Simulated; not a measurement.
# Hf, r2SCAN50: a self-consistent calculation at fixed positions

Program: an electronic-structure code (development build), plane waves with its own PAW datasets. The system is an isolated atom, molecule or cluster in a periodic box.

## Input

Lengths are in Å, energies in eV and positions fractional. Keys for the starting density, mixing and convergence are left out.

```yaml
crystal:
  lattice:
    - [10.96475, 0.0, 0.0]
    - [0.0, 10.96475, 0.0]
    - [0.0, 0.0, 10.96475]
  atoms:
    - { symbol: Hf, position: [0.5, 0.5, 0.5], spin: 2.0 }
kpoints:
  mp_grid: { grid: [1, 1, 1], shift: [0, 0, 0] }
magnetization:
  spin_polarized: true
scf:
  occupations: { method: cold, width: 0.0615 }
hamiltonian:
  pseudopotentials: { kind: paw }
  xc: r2scan50
basis:
  ecutwfc: 500
```

## Result

- Free energy: -15718.7130 eV per cell, -15718.7130 eV per atom (its zero depends on the PAW datasets)
- Valence electrons: 26
- k-points at the start of the run: 1
- Spin: collinear
- Total spin moment of the cell: about 2.0 μB

Electrons near each atom are the smooth valence density's integral over a sphere (radii in Å: Hf 1.40). The spheres may overlap, only waves up to 11 Å⁻¹ are summed, and the values aren't ionic charges. The spin moments are the program's own, from other spheres that don't overlap.

| Atom | Electrons | Spin moment, μB |
|---|---|---|
| Hf 1 | 23.71 | 2.00 |

Long-wave Fourier components of the smooth valence density, as its integral over the cell times exp(-iG·r), in electrons:

| h k l | d, Å | Re | Im |
|---|---|---|---|
| 0 0 1 | 10.965 | -25.0 | 0.00 |
| 0 1 0 | 10.965 | -25.0 | 0.00 |
| 1 0 0 | 10.965 | -25.0 | 0.00 |
| 0 1 1 | 7.753 | 24.0 | 0.00 |
| 0 1 -1 | 7.753 | 24.0 | 0.00 |
| 1 0 1 | 7.753 | 24.0 | 0.00 |
| 1 0 -1 | 7.753 | 24.0 | 0.00 |
| 1 1 0 | 7.753 | 24.0 | 0.00 |
| 1 -1 0 | 7.753 | 24.0 | 0.00 |
| 1 1 1 | 6.330 | -23.2 | 0.00 |
| 1 1 -1 | 6.330 | -23.2 | 0.00 |
| 1 -1 1 | 6.330 | -23.2 | 0.00 |
| 1 -1 -1 | 6.330 | -23.2 | 0.00 |
| 0 0 2 | 5.482 | 22.5 | 0.00 |

This state isn't known to be the ground state.
